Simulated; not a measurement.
# Cu2Ti4S8, revPBE: a self-consistent calculation at fixed positions

Program: an electronic-structure code (development build), plane waves with its own PAW datasets. The cell is strained, with displaced atoms. It was generated, and needn't be a real material.

## Input

Lengths are in Å, energies in eV and positions fractional. Keys for the starting density, mixing and convergence are left out.

```yaml
crystal:
  lattice:
    - [-0.061807, 5.301274, 5.088182]
    - [5.083547, 0.025746, 5.000629]
    - [5.065689, 5.195863, 0.043604]
  atoms:
    - { symbol: Cu, position: [0.108182, 0.12433, 0.154237], spin: 1.0 }
    - { symbol: Cu, position: [0.862498, 0.888367, 0.865939], spin: 1.0 }
    - { symbol: Ti, position: [0.479233, 0.501329, 0.523933], spin: -1.0 }
    - { symbol: Ti, position: [0.00996, 0.494762, 0.475527], spin: -1.0 }
    - { symbol: Ti, position: [0.493836, 0.512091, 0.011228], spin: -1.0 }
    - { symbol: Ti, position: [0.507559, 0.014109, 0.466426], spin: -1.0 }
    - { symbol: S, position: [0.226041, 0.2645, 0.275991] }
    - { symbol: S, position: [0.271937, 0.754923, 0.748098] }
    - { symbol: S, position: [0.244486, 0.255165, 0.73254] }
    - { symbol: S, position: [0.758321, 0.276026, 0.731686] }
    - { symbol: S, position: [0.721633, 0.267664, 0.264051] }
    - { symbol: S, position: [0.730885, 0.764014, 0.736694] }
    - { symbol: S, position: [0.232477, 0.760765, 0.263014] }
    - { symbol: S, position: [0.755416, 0.733474, 0.285247] }
kpoints:
  mp_grid: { grid: [3, 3, 3], shift: [0.5, 0.0, 0.0] }
magnetization:
  spin_polarized: true
scf:
  occupations: { method: fermi_dirac }
hamiltonian:
  pseudopotentials: { kind: paw }
  xc: revpbe
basis:
  ecutwfc: 420
```

## Result

- Free energy: -30520.3575 eV per cell, -2180.0255 eV per atom (its zero depends on the PAW datasets)
- Energy extrapolated to zero smearing: -30520.2283 eV per cell
- Valence electrons: 134
- k-points at the start of the run: 14
- Spin: collinear
- Total spin moment of the cell: about -0.8 μB

Electrons near each atom are the smooth valence density's integral over a sphere (radii in Å: Cu 1.40, Ti 1.40, S 1.32). The spheres may overlap, only waves up to 11 Å⁻¹ are summed, and the values aren't ionic charges. The spin moments are the program's own, from other spheres that don't overlap.

| Atom | Electrons | Spin moment, μB |
|---|---|---|
| Cu 1 | 18.74 | 0.01 |
| Cu 2 | 18.51 | 0.01 |
| Ti 3 | 10.80 | -0.14 |
| Ti 4 | 11.15 | -0.06 |
| Ti 5 | 10.76 | -0.24 |
| Ti 6 | 10.92 | -0.16 |
| S 7 | 5.56 | 0.01 |
| S 8 | 5.41 | 0.01 |
| S 9 | 5.38 | 0.01 |
| S 10 | 5.43 | 0.01 |
| S 11 | 5.46 | 0.01 |
| S 12 | 5.38 | 0.01 |
| S 13 | 5.48 | 0.01 |
| S 14 | 5.48 | 0.01 |

Long-wave Fourier components of the smooth valence density, as its integral over the cell times exp(-iG·r), in electrons:

| h k l | d, Å | Re | Im |
|---|---|---|---|
| 1 0 0 | 6.008 | 4.42 | 0.47 |
| 1 1 1 | 5.913 | -2.72 | 1.34 |
| 0 1 0 | 5.872 | 3.93 | -1.30 |
| 0 0 1 | 5.848 | -2.59 | -4.01 |
| 1 0 1 | 5.234 | -3.91 | -1.25 |
| 0 1 1 | 5.105 | -2.55 | 1.88 |
| 1 1 0 | 5.021 | 1.81 | 0.57 |
| 1 -1 0 | 3.683 | 31.0 | 6.41 |
| 2 1 1 | 3.670 | -31.4 | 0.15 |
| 1 1 2 | 3.627 | -30.7 | -4.78 |
| 1 0 -1 | 3.595 | 30.1 | 6.37 |
| 0 1 -1 | 3.578 | 31.2 | 3.11 |
| 1 2 1 | 3.565 | -30.9 | 0.51 |
| 2 0 1 | 3.175 | -37.8 | -4.56 |

This state isn't known to be the ground state.
